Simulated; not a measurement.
# CrV, PBE: a self-consistent calculation at fixed positions

Program: an electronic-structure code (development build), plane waves with its own PAW datasets. The system is an isolated atom, molecule or cluster in a periodic box.

## Input

Lengths are in Å, energies in eV and positions fractional. Keys for the starting density, mixing and convergence are left out.

```yaml
crystal:
  lattice:
    - [9.889144, 0.0, 0.0]
    - [0.0, 8.425984, 0.0]
    - [0.0, 0.0, 9.974356]
  atoms:
    - { symbol: Cr, position: [0.537523, 0.746052, 0.600894] }
    - { symbol: V, position: [0.665685, 0.984942, 0.732755] }
kpoints:
  mp_grid: { grid: [1, 1, 1], shift: [0.0, 0.0, 0.0] }
magnetization:
  spin_polarized: false
scf:
  occupations: { method: fermi_dirac }
  lower_state_search: "off"
hamiltonian:
  pseudopotentials: { kind: paw }
  xc: pbe
basis:
  ecutwfc: 420
```

## Result

- Free energy: -6277.3994 eV per cell, -3138.6997 eV per atom (its zero depends on the PAW datasets)
- Energy extrapolated to zero smearing: -6277.0750 eV per cell
- Valence electrons: 27
- k-points at the start of the run: 1
- Spin: not polarised

Electrons near each atom are the smooth valence density's integral over a sphere (radii in Å: Cr 1.40, V 1.40). The spheres may overlap, only waves up to 11 Å⁻¹ are summed, and the values aren't ionic charges.

| Atom | Electrons |
|---|---|
| Cr 1 | 12.73 |
| V 2 | 11.58 |

Long-wave Fourier components of the smooth valence density, as its integral over the cell times exp(-iG·r), in electrons:

| h k l | d, Å | Re | Im |
|---|---|---|---|
| 0 0 1 | 9.974 | -12.1 | 20.2 |
| 1 0 0 | 9.889 | -19.2 | 13.7 |
| 0 1 0 | 8.426 | 11.8 | 14.4 |
| 1 0 1 | 7.023 | -1.16 | -16.9 |
| 1 0 -1 | 7.023 | 22.4 | 9.72 |
| 0 1 1 | 6.437 | -9.92 | 1.00 |
| 0 1 -1 | 6.437 | 7.54 | -21.4 |
| 1 1 0 | 6.414 | -9.73 | -3.08 |
| 1 -1 0 | 6.414 | -1.59 | 22.5 |
| 1 1 1 | 5.395 | 1.31 | 0.22 |
| 1 1 -1 | 5.395 | 4.62 | 16.5 |
| 1 -1 1 | 5.395 | -18.8 | -13.2 |
| 1 -1 -1 | 5.395 | 14.9 | -7.77 |
| 0 0 2 | 4.987 | -7.02 | -13.7 |

This state isn't known to be the ground state.
